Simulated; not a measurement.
# SnNi2Cu, a composed functional: a self-consistent calculation at fixed positions

Program: an electronic-structure code (development build), plane waves with its own PAW datasets. The cell is strained, with displaced atoms. It was generated, and needn't be a real material.

## Input

Lengths are in Å, energies in eV and positions fractional. Keys for the starting density, mixing and convergence are left out.

```yaml
crystal:
  lattice:
    - [-0.005294, 3.002854, 3.081419]
    - [3.017889, -0.021887, 3.098012]
    - [3.024864, 3.026422, -0.028861]
  atoms:
    - { symbol: Sn, position: [0.510341, 0.490785, 0.502579] }
    - { symbol: Ni, position: [0.239078, 0.248126, 0.255099] }
    - { symbol: Ni, position: [0.764727, 0.721462, 0.754056] }
    - { symbol: Cu, position: [0.99346, 0.010887, 0.997899] }
kpoints:
  mp_grid: { grid: [5, 5, 5], shift: [0.5, 0.5, 0.0] }
magnetization:
  spin_polarized: false
scf:
  occupations: { method: gaussian, width: 0.1135 }
  lower_state_search: "off"
hamiltonian:
  pseudopotentials: { kind: paw }
  xc:
    exchange: { pbe: { weight: 1.0, kappa: 0.86, mu: 0.2606 } }
    correlation: pbesol
basis:
  ecutwfc: 420
```

## Result

- Free energy: -24441.0242 eV per cell, -6110.2561 eV per atom (its zero depends on the PAW datasets)
- Energy extrapolated to zero smearing: -24441.0095 eV per cell
- Valence electrons: 69
- k-points at the start of the run: 63
- Spin: not polarised

Electrons near each atom are the smooth valence density's integral over a sphere (radii in Å: Sn 1.40, Ni 1.38, Cu 1.40). The spheres may overlap, only waves up to 11 Å⁻¹ are summed, and the values aren't ionic charges.

| Atom | Electrons |
|---|---|
| Sn 1 | 12.47 |
| Ni 2 | 17.66 |
| Ni 3 | 17.66 |
| Cu 4 | 18.57 |

Long-wave Fourier components of the smooth valence density, as the integral over the cell of the density times exp(-iG·r), in electrons:

| h k l | d, Å | Re | Im |
|---|---|---|---|
| 0 0 1 | 3.545 | 6.22 | 0.36 |
| 0 1 0 | 3.534 | 3.84 | -1.84 |
| 1 0 0 | 3.509 | 8.70 | 1.21 |
| 1 1 1 | 3.501 | 6.52 | 0.01 |
| 1 1 0 | 3.104 | -4.47 | -2.80 |
| 1 0 1 | 3.025 | -4.51 | 1.24 |
| 0 1 1 | 3.024 | -4.43 | -2.30 |
| 0 1 -1 | 2.183 | 40.1 | 2.22 |
| 1 0 -1 | 2.170 | 40.2 | 0.43 |
| 1 2 1 | 2.162 | 39.8 | 2.54 |
| 2 1 1 | 2.151 | 39.9 | 0.78 |
| 1 1 2 | 2.139 | 39.8 | 0.34 |
| 1 -1 0 | 2.138 | 39.2 | -1.73 |
| 1 1 -1 | 1.873 | 6.03 | -0.48 |

This state isn't known to be the ground state. Spin polarisation was switched off, and a magnetic state may lie much lower.
